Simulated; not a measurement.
# O6Sr4Cu2, PBE +U: a self-consistent calculation at fixed positions

Program: an electronic-structure code (development build), plane waves with its own PAW datasets. The cell matches entry 1530992 of the Crystallography Open Database, at 0.961 times its volume per atom.

## Input

Lengths are in Å, energies in eV and positions fractional. Keys for the starting density, mixing and convergence are left out.

```yaml
crystal:
  lattice:
    - [-6.27385052, 1.93199053, 1.72837642]
    - [6.27385052, -1.93199053, 1.72837642]
    - [12.54770103, 3.86398107, -3.45675285]
  atoms:
    - { symbol: O, position: [0.0, 0.0, 0.0], spin: 0.0 }
    - { symbol: O, position: [0.0, 0.0, 0.5], spin: 0.0 }
    - { symbol: Sr, position: [0.5, 0.3521, 0.42605], spin: 0.0 }
    - { symbol: Sr, position: [0.5, 0.3521, 0.92605], spin: 0.0 }
    - { symbol: Sr, position: [0.5, 0.6479, 0.07395], spin: 0.0 }
    - { symbol: Sr, position: [0.5, 0.6479, 0.57395], spin: 0.0 }
    - { symbol: Cu, position: [0.5, 0.0, 0.25], spin: 1.0 }
    - { symbol: Cu, position: [0.5, 0.0, 0.75], spin: -1.0 }
    - { symbol: O, position: [0.5, 0.1547, 0.32735], spin: 0.0 }
    - { symbol: O, position: [0.5, 0.1547, 0.82735], spin: 0.0 }
    - { symbol: O, position: [0.5, 0.8453, 0.17265], spin: 0.0 }
    - { symbol: O, position: [0.5, 0.8453, 0.67265], spin: 0.0 }
kpoints:
  mp_grid: { grid: [7, 5, 3], shift: [0.5, 0.5, 0.5] }
magnetization:
  spin_polarized: true
scf:
  occupations: { method: methfessel_paxton, width: 0.0225 }
hamiltonian:
  pseudopotentials: { kind: paw }
  xc: pbe
  hubbard:
    projectors: all-electron-ortho-atomic
    sites: [{ species: Cu, l: d, u: 4.91, j: 0.8 }]
basis:
  ecutwfc: 420
```

## Result

- Free energy: -30840.0635 eV per cell, -2570.0053 eV per atom (its zero depends on the PAW datasets)
- Energy extrapolated to zero smearing: -30840.0635 eV per cell
- Valence electrons: 114
- k-points at the start of the run: 53
- Spin: collinear
- Total spin moment of the cell: about 0.0 μB

Electrons near each atom are the smooth valence density's integral over a sphere (radii in Å: O 0.95, Sr 1.40, Cu 1.40). The spheres may overlap, only waves up to 11 Å⁻¹ are summed, and the values aren't ionic charges. The spin moments are the program's own, from other spheres that don't overlap.

| Atom | Electrons | Spin moment, μB |
|---|---|---|
| O 1 | 5.71 | 0.00 |
| O 2 | 5.71 | 0.00 |
| Sr 3 | 8.18 | 0.00 |
| Sr 4 | 8.18 | 0.00 |
| Sr 5 | 8.18 | 0.00 |
| Sr 6 | 8.18 | 0.00 |
| Cu 7 | 19.24 | 0.43 |
| Cu 8 | 19.24 | -0.43 |
| O 9 | 5.65 | 0.07 |
| O 10 | 5.65 | -0.07 |
| O 11 | 5.65 | 0.07 |
| O 12 | 5.65 | -0.07 |

Long-wave Fourier components of the smooth valence density, as its integral over the cell times exp(-iG·r), in electrons:

| h k l | d, Å | Re | Im |
|---|---|---|---|
| 1 -1 -2 | 6.274 | 29.2 | 0.00 |
| 1 -1 0 | 3.693 | -18.7 | 0.00 |
| 0 0 2 | 3.693 | -18.7 | 0.00 |
| 1 0 -2 | 3.333 | 38.2 | 0.00 |
| 0 1 0 | 3.333 | 38.2 | 0.00 |
| 2 -2 -4 | 3.137 | 8.27 | 0.00 |
| 2 -2 -2 | 2.838 | -18.7 | 0.00 |
| 1 -1 -4 | 2.838 | -18.7 | 0.00 |
| 2 -1 -4 | 2.664 | 34.4 | 0.00 |
| 1 -2 -2 | 2.664 | 34.4 | 0.00 |
| 0 1 -2 | 2.576 | -50.3 | 0.00 |
| 1 0 0 | 2.576 | -50.3 | 0.00 |
| 1 -2 0 | 2.383 | -8.81 | 0.00 |
| 2 -1 -2 | 2.383 | -8.81 | 0.00 |

This state isn't known to be the ground state.
